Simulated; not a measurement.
# Rb2PtCl6, PBEsol: a self-consistent calculation at fixed positions

Program: an electronic-structure code (development build), plane waves with its own PAW datasets. The cell matches entry 1010398 of the Crystallography Open Database, at 1.037 times its volume per atom.

## Input

Lengths are in Å, energies in eV and positions fractional. Keys for the starting density, mixing and convergence are left out.

```yaml
crystal:
  lattice:
    - [0.0, 5.00104268, 5.00104268]
    - [5.00104268, 0.0, 5.00104268]
    - [5.00104268, 5.00104268, 0.0]
  atoms:
    - { symbol: Rb, position: [0.25, 0.25, 0.25] }
    - { symbol: Rb, position: [0.75, 0.75, 0.75] }
    - { symbol: Pt, position: [0.0, 0.0, 0.0] }
    - { symbol: Cl, position: [0.76, 0.24, 0.24] }
    - { symbol: Cl, position: [0.24, 0.76, 0.24] }
    - { symbol: Cl, position: [0.24, 0.76, 0.76] }
    - { symbol: Cl, position: [0.76, 0.24, 0.76] }
    - { symbol: Cl, position: [0.24, 0.24, 0.76] }
    - { symbol: Cl, position: [0.76, 0.76, 0.24] }
kpoints:
  mp_grid: { grid: [3, 3, 3], shift: [0.0, 0.0, 0.0] }
magnetization:
  spin_polarized: false
scf:
  occupations: { method: fermi_dirac }
  lower_state_search: "off"
hamiltonian:
  pseudopotentials: { kind: paw }
  xc: pbesol
basis:
  ecutwfc: 420
```

## Result

- Free energy: -25193.6904 eV per cell, -2799.2989 eV per atom (its zero depends on the PAW datasets)
- Energy extrapolated to zero smearing: -25193.6901 eV per cell
- Valence electrons: 78
- k-points at the start of the run: 4
- Spin: not polarised

Electrons near each atom are the smooth valence density's integral over a sphere (radii in Å: Rb 1.40, Pt 1.40, Cl 1.28). The spheres may overlap, only waves up to 11 Å⁻¹ are summed, and the values aren't ionic charges.

| Atom | Electrons |
|---|---|
| Rb 1 | 7.44 |
| Rb 2 | 7.44 |
| Pt 3 | 16.93 |
| Cl 4 | 6.16 |
| Cl 5 | 6.16 |
| Cl 6 | 6.16 |
| Cl 7 | 6.16 |
| Cl 8 | 6.16 |
| Cl 9 | 6.16 |

Long-wave Fourier components of the smooth valence density, as its integral over the cell times exp(-iG·r), in electrons:

| h k l | d, Å | Re | Im |
|---|---|---|---|
| 0 0 1 | 5.775 | 17.6 | 0.00 |
| 0 1 0 | 5.775 | 17.6 | 0.00 |
| 1 0 0 | 5.775 | 17.6 | 0.00 |
| 1 1 1 | 5.775 | 17.6 | 0.00 |
| 0 1 1 | 5.001 | 12.6 | 0.00 |
| 1 0 1 | 5.001 | 12.6 | 0.00 |
| 1 1 0 | 5.001 | 12.6 | 0.00 |
| 0 1 -1 | 3.536 | 13.6 | 0.00 |
| 1 0 -1 | 3.536 | 13.6 | 0.00 |
| 1 1 2 | 3.536 | 13.6 | 0.00 |
| 1 -1 0 | 3.536 | 13.6 | 0.00 |
| 1 2 1 | 3.536 | 13.6 | 0.00 |
| 2 1 1 | 3.536 | 13.6 | 0.00 |
| 0 1 2 | 3.016 | 10.3 | 0.00 |

This state isn't known to be the ground state.
